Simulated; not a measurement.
# Er2Co3Ge4, PBE +U: a self-consistent calculation at fixed positions

Program: an electronic-structure code (development build), plane waves with its own PAW datasets. The cell is a crystal's, with a point defect. It was generated, and needn't be a real material.

## Input

Lengths are in Å, energies in eV and positions fractional. Keys for the starting density, mixing and convergence are left out.

```yaml
crystal:
  lattice:
    - [-0.043032, 7.915782, -0.011364]
    - [4.163473, -0.021516, 0.014211]
    - [2.05318, 1.975304, -5.047294]
  atoms:
    - { symbol: Er, position: [0.987665, 0.000602, 0.005826] }
    - { symbol: Er, position: [0.496642, 0.995054, 0.995203] }
    - { symbol: Co, position: [0.377793, 0.243125, 0.497863] }
    - { symbol: Co, position: [0.872675, 0.259261, 0.506126] }
    - { symbol: Co, position: [0.12268, 0.747825, 0.500561] }
    - { symbol: Ge, position: [0.18436, 0.373212, 0.253306] }
    - { symbol: Ge, position: [0.687087, 0.378146, 0.262399] }
    - { symbol: Ge, position: [0.30684, 0.626874, 0.756738] }
    - { symbol: Ge, position: [0.817191, 0.631426, 0.736634] }
kpoints:
  mp_grid: { grid: [3, 5, 4], shift: [0.0, 0.0, 0.5] }
magnetization:
  spin_polarized: false
scf:
  occupations: { method: methfessel_paxton, width: 0.0485 }
hamiltonian:
  pseudopotentials: { kind: paw }
  xc: pbe
  hubbard:
    projectors: all-electron-ortho-atomic
    sites:
      - { species: Co, l: d, u_eff: 5.88 }
      - { species: Er, l: f, u_eff: 5.7 }
basis:
  ecutwfc: 420
```

## Result

- Free energy: -56717.1346 eV per cell, -6301.9038 eV per atom (its zero depends on the PAW datasets)
- Energy extrapolated to zero smearing: -56717.1345 eV per cell
- Valence electrons: 151
- k-points at the start of the run: 30
- Spin: not polarised

Electrons near each atom are the smooth valence density's integral over a sphere (radii in Å: Er 1.40, Co 1.39, Ge 1.40). The spheres may overlap, only waves up to 11 Å⁻¹ are summed, and the values aren't ionic charges.

| Atom | Electrons |
|---|---|
| Er 1 | 20.10 |
| Er 2 | 20.07 |
| Co 3 | 16.83 |
| Co 4 | 16.93 |
| Co 5 | 16.91 |
| Ge 6 | 13.23 |
| Ge 7 | 13.02 |
| Ge 8 | 13.07 |
| Ge 9 | 13.14 |

Eigenvalues of the Hubbard occupation matrices (for one spin):

- Er 1 4f: 0.00 0.98 0.98 0.98 0.99 0.99 0.99
- Er 2 4f: 0.00 0.98 0.98 0.99 0.99 0.99 0.99
- Co 3 3d: 0.64 0.81 0.83 0.89 0.90
- Co 4 3d: 0.67 0.81 0.84 0.88 0.89
- Co 5 3d: 0.60 0.84 0.86 0.86 0.90

Long-wave Fourier components of the smooth valence density, as its integral over the cell times exp(-iG·r), in electrons:

| h k l | d, Å | Re | Im |
|---|---|---|---|
| 1 0 0 | 7.363 | 12.1 | -9.96 |
| 1 0 1 | 5.137 | -11.0 | 9.15 |
| 0 0 1 | 5.051 | -10.4 | 0.32 |
| 0 1 0 | 3.859 | 2.46 | -13.2 |
| 0 1 1 | 3.840 | 4.00 | 15.3 |
| 2 0 1 | 3.688 | 2.37 | -10.8 |
| 2 0 0 | 3.682 | 3.06 | 16.7 |
| 1 -1 0 | 3.645 | -11.4 | -9.87 |
| 1 1 1 | 3.607 | -8.99 | -8.97 |
| 1 0 -1 | 3.595 | -9.74 | 8.42 |
| 1 -1 -1 | 3.233 | 10.5 | 15.7 |
| 1 1 0 | 3.228 | 7.84 | 9.66 |
| 2 -1 0 | 2.884 | 28.7 | 3.19 |
| 2 1 1 | 2.853 | 28.5 | 2.59 |

This state isn't known to be the ground state.
